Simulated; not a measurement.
# OsHg, PBE: a self-consistent calculation at fixed positions

Program: an electronic-structure code (development build), plane waves with its own PAW datasets. The cell is a known structure type with other elements put in, at an estimated volume. It was generated, and needn't be a real material.

## Input

Lengths are in Å, energies in eV and positions fractional. Keys for the starting density, mixing and convergence are left out.

```yaml
crystal:
  lattice:
    - [3.06642, 0.0, 0.0]
    - [0.0, 3.06642, 0.0]
    - [0.0, 0.0, 3.225647]
  atoms:
    - { symbol: Os, position: [0.5, 0.5, 0.5] }
    - { symbol: Hg, position: [0.0, 0.0, 0.0] }
kpoints:
  mp_grid: { grid: [6, 6, 6], shift: [0.0, 0.0, 0.0] }
magnetization:
  spin_polarized: false
scf:
  occupations: { method: methfessel_paxton, width: 0.0402 }
  lower_state_search: "off"
hamiltonian:
  pseudopotentials: { kind: paw }
  xc: pbe
basis:
  ecutwfc: 420
```

## Result

- Free energy: -25195.0838 eV per cell, -12597.5419 eV per atom (its zero depends on the PAW datasets)
- Energy extrapolated to zero smearing: -25195.0838 eV per cell
- Valence electrons: 36
- k-points at the start of the run: 40
- Spin: not polarised

Electrons near each atom are the smooth valence density's integral over a sphere (radii in Å: Os 1.40, Hg 1.40). The spheres may overlap, only waves up to 11 Å⁻¹ are summed, and the values aren't ionic charges.

| Atom | Electrons |
|---|---|
| Os 1 | 14.93 |
| Hg 2 | 19.14 |

Long-wave Fourier components of the smooth valence density, as its integral over the cell times exp(-iG·r), in electrons:

| h k l | d, Å | Re | Im |
|---|---|---|---|
| 0 0 1 | 3.226 | 3.43 | 0.00 |
| 0 1 0 | 3.066 | 3.39 | 0.00 |
| 1 0 0 | 3.066 | 3.39 | 0.00 |
| 0 1 1 | 2.222 | 15.1 | 0.00 |
| 0 1 -1 | 2.222 | 15.1 | 0.00 |
| 1 0 1 | 2.222 | 15.1 | 0.00 |
| 1 0 -1 | 2.222 | 15.1 | 0.00 |
| 1 1 0 | 2.168 | 14.6 | 0.00 |
| 1 -1 0 | 2.168 | 14.6 | 0.00 |
| 1 1 1 | 1.800 | 2.31 | 0.00 |
| 1 1 -1 | 1.800 | 2.31 | 0.00 |
| 1 -1 1 | 1.800 | 2.31 | 0.00 |
| 1 -1 -1 | 1.800 | 2.31 | 0.00 |
| 0 0 2 | 1.613 | 8.32 | 0.00 |

This state isn't known to be the ground state.
